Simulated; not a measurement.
# In4Na4, PBE: a self-consistent calculation at fixed positions

Program: an electronic-structure code (development build), plane waves with its own PAW datasets. The cell is disordered. It was generated, and needn't be a real material.

## Input

Lengths are in Å, energies in eV and positions fractional. Keys for the starting density, mixing and convergence are left out.

```yaml
crystal:
  lattice:
    - [5.614983, 0.346218, 1.356383]
    - [0.799537, 5.623126, 0.666583]
    - [-0.078168, 0.334386, 7.198149]
  atoms:
    - { symbol: In, position: [0.185147, 0.556056, 0.397086] }
    - { symbol: In, position: [0.678341, 0.915336, 0.894806] }
    - { symbol: In, position: [0.328185, 0.595631, 0.978382] }
    - { symbol: In, position: [0.979669, 0.448533, 0.804384] }
    - { symbol: Na, position: [0.174955, 0.959323, 0.643794] }
    - { symbol: Na, position: [0.226406, 0.105083, 0.186711] }
    - { symbol: Na, position: [0.731359, 0.959727, 0.438656] }
    - { symbol: Na, position: [0.729774, 0.50336, 0.225014] }
kpoints:
  mp_grid: { grid: [3, 3, 3], shift: [0.0, 0.5, 0.5] }
magnetization:
  spin_polarized: false
scf:
  occupations: { method: fermi_dirac }
  lower_state_search: "off"
hamiltonian:
  pseudopotentials: { kind: paw }
  xc: pbe
basis:
  ecutwfc: 420
```

## Result

- Free energy: -28336.4111 eV per cell, -3542.0514 eV per atom (its zero depends on the PAW datasets)
- Energy extrapolated to zero smearing: -28336.3361 eV per cell
- Valence electrons: 88
- k-points at the start of the run: 14
- Spin: not polarised

Electrons near each atom are the smooth valence density's integral over a sphere (radii in Å: In 1.40, Na 1.40). The spheres may overlap, only waves up to 11 Å⁻¹ are summed, and the values aren't ionic charges.

| Atom | Electrons |
|---|---|
| In 1 | 11.48 |
| In 2 | 11.43 |
| In 3 | 11.46 |
| In 4 | 11.45 |
| Na 5 | 8.34 |
| Na 6 | 8.34 |
| Na 7 | 8.28 |
| Na 8 | 8.34 |

Long-wave Fourier components of the smooth valence density, as its integral over the cell times exp(-iG·r), in electrons:

| h k l | d, Å | Re | Im |
|---|---|---|---|
| 0 0 1 | 6.972 | 6.91 | 0.16 |
| 0 1 0 | 5.538 | -6.32 | 11.2 |
| 1 0 0 | 5.531 | 8.07 | -7.58 |
| 1 0 1 | 4.823 | -11.9 | 8.50 |
| 0 1 1 | 4.605 | -10.9 | 6.96 |
| 1 1 0 | 4.356 | -9.39 | 2.82 |
| 1 1 1 | 4.190 | -2.70 | -11.1 |
| 0 1 -1 | 4.110 | -3.49 | -4.88 |
| 1 0 -1 | 3.967 | -6.42 | -4.88 |
| 1 -1 0 | 3.583 | -6.02 | 13.4 |
| 0 0 2 | 3.486 | -2.19 | 14.8 |
| 1 1 -1 | 3.341 | -1.22 | -3.70 |
| 1 -1 1 | 3.258 | -5.56 | -3.42 |
| 1 0 2 | 3.254 | -22.9 | -3.53 |

This state isn't known to be the ground state.
